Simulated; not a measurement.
# Pt12Hf4, r2SCAN: a self-consistent calculation at fixed positions

Program: an electronic-structure code (development build), plane waves with its own PAW datasets. The cell is a slab in vacuum. It was generated, and needn't be a real material.

## Input

Lengths are in Å, energies in eV and positions fractional. Keys for the starting density, mixing and convergence are left out.

```yaml
crystal:
  lattice:
    - [5.628171, 0.0, 0.0]
    - [0.01883, -9.225351, 0.0]
    - [0.0, 0.0, 20.98231008]
  atoms:
    - { symbol: Pt, position: [0.121255, 0.003796, 0.55496605] }
    - { symbol: Pt, position: [0.380907, 0.496841, 0.44007205] }
    - { symbol: Pt, position: [0.881878, 0.99819, 0.44218915] }
    - { symbol: Pt, position: [0.111008, 0.499491, 0.55938526] }
    - { symbol: Pt, position: [0.376019, 0.000527, 0.43866414] }
    - { symbol: Pt, position: [0.859734, 0.498009, 0.4393314] }
    - { symbol: Hf, position: [0.123172, 0.250571, 0.48197687] }
    - { symbol: Hf, position: [0.633551, 0.750362, 0.40568223] }
    - { symbol: Hf, position: [0.625087, 0.996033, 0.55790027] }
    - { symbol: Hf, position: [0.623007, 0.499203, 0.55771835] }
    - { symbol: Pt, position: [0.621033, 0.247244, 0.4792992] }
    - { symbol: Pt, position: [0.867607, 0.747506, 0.52158761] }
    - { symbol: Pt, position: [0.870689, 0.251797, 0.59413893] }
    - { symbol: Pt, position: [0.123774, 0.74372, 0.40510315] }
    - { symbol: Pt, position: [0.36814, 0.245683, 0.59489685] }
    - { symbol: Pt, position: [0.376699, 0.750973, 0.51507596] }
kpoints:
  mp_grid: { grid: [3, 2, 1], shift: [0.5, 0.0, 0.0] }
magnetization:
  spin_polarized: false
scf:
  occupations: { method: gaussian, width: 0.0425 }
  lower_state_search: "off"
hamiltonian:
  pseudopotentials: { kind: paw }
  xc: r2scan
efield:
  axis: 3
  dipole_correction: true
  amplitude: -0.278
basis:
  ecutwfc: 500
```

## Result

- Free energy: -213377.6453 eV per cell, -13336.1028 eV per atom (its zero depends on the PAW datasets)
- Energy extrapolated to zero smearing: -213377.6351 eV per cell
- Valence electrons: 320
- k-points at the start of the run: 4
- Spin: not polarised

Electrons near each atom are the smooth valence density's integral over a sphere (radii in Å: Pt 1.40, Hf 1.40). The spheres may overlap, only waves up to 11 Å⁻¹ are summed, and the values aren't ionic charges.

| Atom | Electrons |
|---|---|
| Pt 1 | 17.08 |
| Pt 2 | 17.03 |
| Pt 3 | 17.05 |
| Pt 4 | 17.02 |
| Pt 5 | 17.02 |
| Pt 6 | 17.04 |
| Hf 7 | 23.98 |
| Hf 8 | 23.92 |
| Hf 9 | 23.89 |
| Hf 10 | 23.90 |
| Pt 11 | 17.10 |
| Pt 12 | 17.09 |
| Pt 13 | 17.04 |
| Pt 14 | 17.00 |
| Pt 15 | 17.02 |
| Pt 16 | 17.10 |

Long-wave Fourier components of the smooth valence density, as its integral over the cell times exp(-iG·r), in electrons:

| h k l | d, Å | Re | Im |
|---|---|---|---|
| 0 0 1 | 20.982 | -292 | -0.84 |
| 0 0 2 | 10.491 | 216 | 0.57 |
| 0 1 0 | 9.225 | -0.32 | -0.61 |
| 0 1 1 | 8.445 | 32.8 | 1.84 |
| 0 1 -1 | 8.445 | -32.7 | 1.52 |
| 0 0 3 | 6.994 | -118 | 1.43 |
| 0 1 2 | 6.928 | -49.2 | -4.75 |
| 0 1 -2 | 6.928 | 50.6 | -4.25 |
| 1 0 0 | 5.628 | -9.63 | 13.3 |
| 0 1 3 | 5.573 | 41.6 | 8.29 |
| 0 1 -3 | 5.573 | -44.7 | 7.81 |
| 1 0 1 | 5.436 | 7.07 | -12.0 |
| 1 0 -1 | 5.436 | 9.62 | -11.3 |
| 0 0 4 | 5.246 | 24.8 | -4.98 |

This state isn't known to be the ground state.
